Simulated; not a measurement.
# Ge2BaAl2, PBE: a self-consistent calculation at fixed positions

Program: an electronic-structure code (development build), plane waves with its own PAW datasets. The cell is strained, with displaced atoms. It was generated, and needn't be a real material.

## Input

Lengths are in Å, energies in eV and positions fractional. Keys for the starting density, mixing and convergence are left out.

```yaml
crystal:
  lattice:
    - [0.040245, 4.146449, -0.014613]
    - [3.986284, 0.040245, -0.049828]
    - [2.093353, 2.116835, -6.835861]
  atoms:
    - { symbol: Ge, position: [0.384865, 0.340443, 0.276618] }
    - { symbol: Ge, position: [0.626689, 0.610855, 0.725468] }
    - { symbol: Ba, position: [0.005965, 0.002177, 0.003354] }
    - { symbol: Al, position: [0.71567, 0.25337, 0.523119] }
    - { symbol: Al, position: [0.26681, 0.700205, 0.504936] }
kpoints:
  mp_grid: { grid: [5, 5, 3], shift: [0.5, 0.5, 0.5] }
magnetization:
  spin_polarized: false
scf:
  occupations: { method: fermi_dirac }
  lower_state_search: "off"
hamiltonian:
  pseudopotentials: { kind: paw }
  xc: pbe
basis:
  ecutwfc: 420
```

## Result

- Free energy: -15615.9428 eV per cell, -3123.1886 eV per atom (its zero depends on the PAW datasets)
- Energy extrapolated to zero smearing: -15615.9294 eV per cell
- Valence electrons: 44
- k-points at the start of the run: 38
- Spin: not polarised

Electrons near each atom are the smooth valence density's integral over a sphere (radii in Å: Ge 1.40, Ba 1.40, Al 1.40). The spheres may overlap, only waves up to 11 Å⁻¹ are summed, and the values aren't ionic charges.

| Atom | Electrons |
|---|---|
| Ge 1 | 13.10 |
| Ge 2 | 13.25 |
| Ba 3 | 7.37 |
| Al 4 | 2.32 |
| Al 5 | 2.30 |

Long-wave Fourier components of the smooth valence density, as its integral over the cell times exp(-iG·r), in electrons:

| h k l | d, Å | Re | Im |
|---|---|---|---|
| 0 0 1 | 6.802 | -0.70 | 0.23 |
| 1 0 1 | 3.973 | -7.26 | 0.22 |
| 1 0 0 | 3.958 | -11.5 | 0.38 |
| 0 1 1 | 3.849 | -8.47 | -2.22 |
| 0 1 0 | 3.800 | -9.88 | -2.35 |
| 0 0 2 | 3.401 | -14.1 | -0.17 |
| 1 0 2 | 3.070 | 21.3 | -1.18 |
| 1 0 -1 | 3.050 | 19.4 | -0.47 |
| 0 1 2 | 3.030 | 19.9 | 2.17 |
| 0 1 -1 | 2.958 | 19.6 | 2.66 |
| 1 1 1 | 2.902 | 21.2 | 1.77 |
| 1 -1 0 | 2.845 | 20.8 | -3.55 |
| 1 1 2 | 2.691 | -1.80 | -0.75 |
| 1 1 0 | 2.648 | 2.48 | -0.13 |

This state isn't known to be the ground state.
